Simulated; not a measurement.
# EuP2Mn2, PBE: a self-consistent calculation at fixed positions

Program: an electronic-structure code (development build), plane waves with its own PAW datasets. The cell is strained, with displaced atoms. It was generated, and needn't be a real material.

## Input

Lengths are in Å, energies in eV and positions fractional. Keys for the starting density, mixing and convergence are left out.

```yaml
crystal:
  lattice:
    - [2.031614, 3.506861, 0.013465]
    - [-1.989544, 3.482572, 0.009269]
    - [0.007124, 0.022285, 6.835505]
  atoms:
    - { symbol: Eu, position: [0.006306, 0.99464, 0.031349] }
    - { symbol: P, position: [0.376303, 0.293664, 0.263616] }
    - { symbol: P, position: [0.696729, 0.639987, 0.736481] }
    - { symbol: Mn, position: [0.333156, 0.335161, 0.628642] }
    - { symbol: Mn, position: [0.673482, 0.620772, 0.411002] }
kpoints:
  mp_grid: { grid: [5, 5, 3], shift: [0.0, 0.0, 0.0] }
magnetization:
  spin_polarized: false
scf:
  occupations: { method: fermi_dirac }
  lower_state_search: "off"
hamiltonian:
  pseudopotentials: { kind: paw }
  xc: pbe
basis:
  ecutwfc: 420
```

## Result

- Free energy: -18071.2975 eV per cell, -3614.2595 eV per atom (its zero depends on the PAW datasets)
- Energy extrapolated to zero smearing: -18070.7776 eV per cell
- Valence electrons: 57
- k-points at the start of the run: 38
- Spin: not polarised

Electrons near each atom are the smooth valence density's integral over a sphere (radii in Å: Eu 1.40, P 1.39, Mn 1.40). The spheres may overlap, only waves up to 11 Å⁻¹ are summed, and the values aren't ionic charges.

| Atom | Electrons |
|---|---|
| Eu 1 | 14.76 |
| P 2 | 4.67 |
| P 3 | 4.76 |
| Mn 4 | 14.47 |
| Mn 5 | 14.54 |

Long-wave Fourier components of the smooth valence density, as its integral over the cell times exp(-iG·r), in electrons:

| h k l | d, Å | Re | Im |
|---|---|---|---|
| 0 0 1 | 6.835 | -7.44 | -0.25 |
| 1 0 0 | 3.504 | -2.50 | 0.38 |
| 1 1 0 | 3.494 | -0.14 | -1.03 |
| 0 1 0 | 3.467 | -5.27 | -2.05 |
| 0 0 2 | 3.418 | 9.74 | -5.27 |
| 1 0 1 | 3.124 | 26.2 | -4.49 |
| 1 1 1 | 3.120 | 7.12 | -2.02 |
| 1 0 -1 | 3.111 | 9.22 | 0.35 |
| 1 1 -1 | 3.103 | 24.7 | 6.48 |
| 0 1 1 | 3.094 | 27.3 | -2.05 |
| 0 1 -1 | 3.090 | 12.8 | 2.89 |
| 1 0 2 | 2.453 | -8.13 | 0.98 |
| 1 1 2 | 2.451 | 22.6 | -4.96 |
| 1 0 -2 | 2.440 | 21.2 | 5.60 |

This state isn't known to be the ground state.
